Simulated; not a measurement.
# Ca2Ni2Ge2Hg2, r2SCAN: a self-consistent calculation at fixed positions

Program: an electronic-structure code (development build), plane waves with its own PAW datasets. The cell is a known structure type with other elements put in, then strained and with its atoms displaced. It was generated, and needn't be a real material.

## Input

Lengths are in Å, energies in eV and positions fractional. Keys for the starting density, mixing and convergence are left out.

```yaml
crystal:
  lattice:
    - [4.421548, -0.143094, 0.057472]
    - [-0.143094, 4.435934, -0.072657]
    - [0.111463, -0.140911, 8.677986]
  atoms:
    - { symbol: Ca, position: [0.209385, 0.212362, 0.1734] }
    - { symbol: Ca, position: [0.739001, 0.713334, 0.865547] }
    - { symbol: Ni, position: [0.70477, 0.233216, 0.498566] }
    - { symbol: Ni, position: [0.268623, 0.711248, 0.485979] }
    - { symbol: Ge, position: [0.266518, 0.23629, 0.658198] }
    - { symbol: Ge, position: [0.718607, 0.680498, 0.310658] }
    - { symbol: Hg, position: [0.758626, 0.226022, 0.987802] }
    - { symbol: Hg, position: [0.223595, 0.702092, 0.977507] }
kpoints:
  mp_grid: { grid: [4, 4, 2], shift: [0.0, 0.5, 0.0] }
magnetization:
  spin_polarized: false
scf:
  occupations: { method: fermi_dirac }
  lower_state_search: "off"
hamiltonian:
  pseudopotentials: { kind: paw }
  xc: r2scan
basis:
  ecutwfc: 500
```

## Result

- Free energy: -51590.9829 eV per cell, -6448.8729 eV per atom (its zero depends on the PAW datasets)
- Energy extrapolated to zero smearing: -51590.8739 eV per cell
- Valence electrons: 124
- k-points at the start of the run: 16
- Spin: not polarised

Electrons near each atom are the smooth valence density's integral over a sphere (radii in Å: Ca 1.40, Ni 1.38, Ge 1.40, Hg 1.40). The spheres may overlap, only waves up to 11 Å⁻¹ are summed, and the values aren't ionic charges.

| Atom | Electrons |
|---|---|
| Ca 1 | 8.61 |
| Ca 2 | 9.15 |
| Ni 3 | 17.26 |
| Ni 4 | 17.24 |
| Ge 5 | 12.73 |
| Ge 6 | 12.75 |
| Hg 7 | 18.96 |
| Hg 8 | 18.97 |

Long-wave Fourier components of the smooth valence density, as its integral over the cell times exp(-iG·r), in electrons:

| h k l | d, Å | Re | Im |
|---|---|---|---|
| 0 0 1 | 8.673 | 0.75 | -0.05 |
| 0 1 0 | 4.427 | -8.31 | -1.91 |
| 1 0 0 | 4.414 | -4.91 | -0.24 |
| 0 0 2 | 4.336 | 43.8 | 8.53 |
| 0 1 -1 | 3.994 | -7.19 | 1.03 |
| 1 0 1 | 3.973 | 19.4 | 3.95 |
| 1 0 -1 | 3.896 | 3.08 | 4.34 |
| 0 1 1 | 3.894 | 8.86 | 5.84 |
| 1 -1 0 | 3.231 | -21.7 | 1.80 |
| 0 1 -2 | 3.148 | 27.6 | 6.19 |
| 1 0 2 | 3.131 | -24.0 | -1.92 |
| 1 -1 1 | 3.069 | -0.77 | 0.12 |
| 1 0 -2 | 3.056 | 20.1 | 1.35 |
| 0 1 2 | 3.050 | -30.0 | -8.56 |

This state isn't known to be the ground state.
